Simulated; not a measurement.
# Pt3Ce3Mn3, r2SCAN +U: a self-consistent calculation at fixed positions

Program: an electronic-structure code (development build), plane waves with its own PAW datasets. The cell is a known structure type with other elements put in, at an estimated volume. It was generated, and needn't be a real material.

## Input

Lengths are in Å, energies in eV and positions fractional. Keys for the starting density, mixing and convergence are left out.

```yaml
crystal:
  lattice:
    - [7.35945357, 0.0, 0.0]
    - [-3.67972679, 6.37347848, 0.0]
    - [0.0, 0.0, 4.03365389]
  atoms:
    - { symbol: Pt, position: [0.0, 0.0, 0.0] }
    - { symbol: Ce, position: [0.41444, 0.0, 0.0] }
    - { symbol: Ce, position: [0.58556, 0.58556, 0.0] }
    - { symbol: Ce, position: [0.0, 0.41444, 0.0] }
    - { symbol: Mn, position: [0.7612, 0.0, 0.5] }
    - { symbol: Mn, position: [0.2388, 0.2388, 0.5] }
    - { symbol: Mn, position: [0.0, 0.7612, 0.5] }
    - { symbol: Pt, position: [0.6667, 0.3333, 0.5] }
    - { symbol: Pt, position: [0.3333, 0.6667, 0.5] }
kpoints:
  mp_grid: { grid: [3, 3, 5], shift: [0.0, 0.0, 0.0] }
magnetization:
  spin_polarized: true
scf:
  occupations: { method: fermi_dirac, width: 0.0219 }
hamiltonian:
  pseudopotentials: { kind: paw }
  xc: r2scan
  hubbard:
    projectors: atomic
    sites:
      - { species: Ce, l: f, u: 7.32, j: 0.61 }
      - { species: Mn, l: d, u: 4.6, j: 0.93 }
basis:
  ecutwfc: 500
```

## Result

- Free energy: -69093.1332 eV per cell, -7677.0148 eV per atom (its zero depends on the PAW datasets)
- Energy extrapolated to zero smearing: -69093.1298 eV per cell
- Valence electrons: 135
- k-points at the start of the run: 23 (the crystal's symmetry wasn't imposed)
- Spin: collinear
- Total spin moment of the cell: about -3.5 μB

Electrons near each atom are the smooth valence density's integral over a sphere (radii in Å: Pt 1.40, Ce 1.40, Mn 1.40). The spheres may overlap, only waves up to 11 Å⁻¹ are summed, and the values aren't ionic charges. The spin moments are the program's own, from other spheres that don't overlap.

| Atom | Electrons | Spin moment, μB |
|---|---|---|
| Pt 1 | 17.23 | -0.06 |
| Ce 2 | 9.41 | -0.98 |
| Ce 3 | 9.41 | 1.02 |
| Ce 4 | 9.41 | 1.02 |
| Mn 5 | 14.05 | -4.47 |
| Mn 6 | 14.05 | -4.47 |
| Mn 7 | 14.05 | 4.49 |
| Pt 8 | 17.18 | -0.03 |
| Pt 9 | 17.18 | -0.03 |

Long-wave Fourier components of the smooth valence density, as its integral over the cell times exp(-iG·r), in electrons:

| h k l | d, Å | Re | Im |
|---|---|---|---|
| 0 1 0 | 6.373 | 8.74 | 0.00 |
| 1 -1 0 | 6.373 | 8.72 | -0.01 |
| 1 0 0 | 6.373 | 8.74 | 0.00 |
| 0 0 1 | 4.034 | -28.9 | 0.00 |
| 1 -2 0 | 3.680 | 21.1 | 9.57 |
| 1 1 0 | 3.680 | 21.1 | 9.56 |
| 2 -1 0 | 3.680 | 21.1 | -9.56 |
| 0 1 1 | 3.408 | 7.82 | 0.00 |
| 0 1 -1 | 3.408 | 7.82 | 0.00 |
| 1 -1 1 | 3.408 | 7.83 | 0.00 |
| 1 -1 -1 | 3.408 | 7.83 | 0.00 |
| 1 0 1 | 3.408 | 7.82 | 0.00 |
| 1 0 -1 | 3.408 | 7.82 | 0.00 |
| 0 2 0 | 3.187 | -0.60 | 0.01 |

This state isn't known to be the ground state. An open f shell has many self-consistent states, and a run often ends in a higher one.
